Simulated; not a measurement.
# Cl4, a composed functional: a self-consistent calculation at fixed positions

Program: an electronic-structure code (development build), plane waves with its own PAW datasets. The cell is strained, with displaced atoms. It was generated, and needn't be a real material.

## Input

Lengths are in Å, energies in eV and positions fractional. Keys for the starting density, mixing and convergence are left out.

```yaml
crystal:
  lattice:
    - [3.042226, 2.251552, 0.034264]
    - [3.071966, -2.293087, 0.057038]
    - [-0.119983, 0.0418, -8.236566]
  atoms:
    - { symbol: Cl, position: [0.227755, 0.845436, 0.897232] }
    - { symbol: Cl, position: [0.397936, 0.607851, 0.360972] }
    - { symbol: Cl, position: [0.90285, 0.074706, 0.087087] }
    - { symbol: Cl, position: [0.631229, 0.324438, 0.621841] }
kpoints:
  mp_grid: { grid: [3, 3, 2], shift: [0, 0, 0] }
magnetization:
  spin_polarized: false
scf:
  occupations: { method: fermi_dirac }
hamiltonian:
  pseudopotentials: { kind: paw }
  xc:
    exchange: pbe
    correlation: pbe
    exx: { coeff: 0.424, omega: 0.296 }
basis:
  ecutwfc: 420
```

## Result

The hybrid ran on the mesh above. Its free energy and density were then corrected to a 5×5×3 mesh, by adding the change that a PBE run showed between the two meshes.

- Free energy: -4320.4519 eV per cell, -1080.1130 eV per atom (its zero depends on the PAW datasets)
- Valence electrons: 28
- k-points at the start of the run: 10
- Spin: not polarised

Electrons near each atom are the smooth valence density's integral over a sphere (radii in Å: Cl 1.28). The spheres may overlap, only waves up to 11 Å⁻¹ are summed, and the values aren't ionic charges.

| Atom | Electrons |
|---|---|
| Cl 1 | 6.19 |
| Cl 2 | 5.90 |
| Cl 3 | 6.19 |
| Cl 4 | 5.91 |

Long-wave Fourier components of the smooth valence density, as its integral over the cell times exp(-iG·r), in electrons:

| h k l | d, Å | Re | Im |
|---|---|---|---|
| 0 0 1 | 8.234 | 1.78 | 0.05 |
| 0 0 2 | 4.117 | 2.92 | 0.28 |
| 0 1 0 | 3.670 | 0.96 | 0.46 |
| 1 0 0 | 3.624 | -2.09 | -1.23 |
| 0 1 -1 | 3.384 | 6.49 | 1.38 |
| 1 0 -1 | 3.329 | 7.12 | -0.94 |
| 0 1 1 | 3.321 | 9.15 | 2.57 |
| 1 0 1 | 3.305 | 6.66 | -2.45 |
| 1 1 0 | 3.056 | 13.0 | -0.23 |
| 1 1 -1 | 2.893 | 0.39 | -1.07 |
| 1 1 1 | 2.838 | 1.07 | -1.46 |
| 0 1 -2 | 2.775 | 10.3 | 1.34 |
| 0 0 3 | 2.744 | 3.47 | 0.59 |
| 1 0 -2 | 2.733 | -6.79 | 2.55 |

This state isn't known to be the ground state.
